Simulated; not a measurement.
# Fe2P2O6H2, r2SCAN: a self-consistent calculation at fixed positions

Program: an electronic-structure code (development build), plane waves with its own PAW datasets. The cell is a known structure type with other elements put in, at an estimated volume. It was generated, and needn't be a real material.

## Input

Lengths are in Å, energies in eV and positions fractional. Keys for the starting density, mixing and convergence are left out.

```yaml
crystal:
  lattice:
    - [4.35459206, 0.0, 3.74546703]
    - [3.29943622, -5.75737817, 0.0]
    - [2.24428037, 0.0, -3.74546703]
  atoms:
    - { symbol: Fe, position: [0.75608, 0.27076, 0.82781] }
    - { symbol: Fe, position: [0.02684, 0.72924, 0.59857] }
    - { symbol: P, position: [0.36444, 0.27832, 0.25664] }
    - { symbol: P, position: [0.64276, 0.72168, 0.03496] }
    - { symbol: O, position: [0.5957, 0.1586, 0.1785] }
    - { symbol: O, position: [0.7543, 0.8414, 0.8371] }
    - { symbol: O, position: [0.1453, 0.4368, 0.9722] }
    - { symbol: O, position: [0.5821, 0.5632, 0.909] }
    - { symbol: O, position: [0.4087, 0.3864, 0.4878] }
    - { symbol: O, position: [0.7951, 0.6136, 0.3742] }
    - { symbol: H, position: [0.266069, 0.142695, 0.379475] }
    - { symbol: H, position: [0.408764, 0.857305, 0.02217] }
kpoints:
  mp_grid: { grid: [4, 3, 5], shift: [0.0, 0.5, 0.5] }
magnetization:
  spin_polarized: false
scf:
  occupations: { method: gaussian, width: 0.1077 }
  lower_state_search: "off"
hamiltonian:
  pseudopotentials: { kind: paw }
  xc: r2scan
basis:
  ecutwfc: 500
```

## Result

- Free energy: -13926.6085 eV per cell, -1160.5507 eV per atom (its zero depends on the PAW datasets)
- Energy extrapolated to zero smearing: -13926.6085 eV per cell
- Valence electrons: 80
- k-points at the start of the run: 31
- Spin: not polarised

Electrons near each atom are the smooth valence density's integral over a sphere (radii in Å: Fe 1.40, P 1.39, O 0.95, H 0.66). The spheres may overlap, only waves up to 11 Å⁻¹ are summed, and the values aren't ionic charges.

| Atom | Electrons |
|---|---|
| Fe 1 | 15.28 |
| Fe 2 | 15.28 |
| P 3 | 10.84 |
| P 4 | 10.84 |
| O 5 | 6.05 |
| O 6 | 6.05 |
| O 7 | 6.05 |
| O 8 | 6.05 |
| O 9 | 6.04 |
| O 10 | 6.04 |
| H 11 | 0.90 |
| H 12 | 0.90 |

Long-wave Fourier components of the smooth valence density, as its integral over the cell times exp(-iG·r), in electrons:

| h k l | d, Å | Re | Im |
|---|---|---|---|
| 0 1 0 | 5.757 | -16.7 | 0.00 |
| 1 0 0 | 5.080 | 0.01 | 19.5 |
| 1 1 0 | 5.080 | 0.01 | 19.5 |
| 0 0 1 | 4.031 | 3.78 | 14.5 |
| 0 1 1 | 4.031 | -3.78 | -14.5 |
| 1 -1 0 | 3.177 | -2.44 | -12.9 |
| 1 2 0 | 3.177 | -2.44 | -12.9 |
| 1 1 -1 | 3.140 | 4.57 | -24.4 |
| 1 -1 -1 | 3.140 | -4.58 | 24.4 |
| 0 2 0 | 2.879 | -20.6 | 0.00 |
| 0 1 -1 | 2.864 | 4.31 | -8.13 |
| 0 2 1 | 2.864 | -4.31 | -8.13 |
| 2 1 0 | 2.830 | 2.58 | 16.1 |
| 1 0 1 | 2.781 | -18.2 | 17.8 |

This state isn't known to be the ground state.
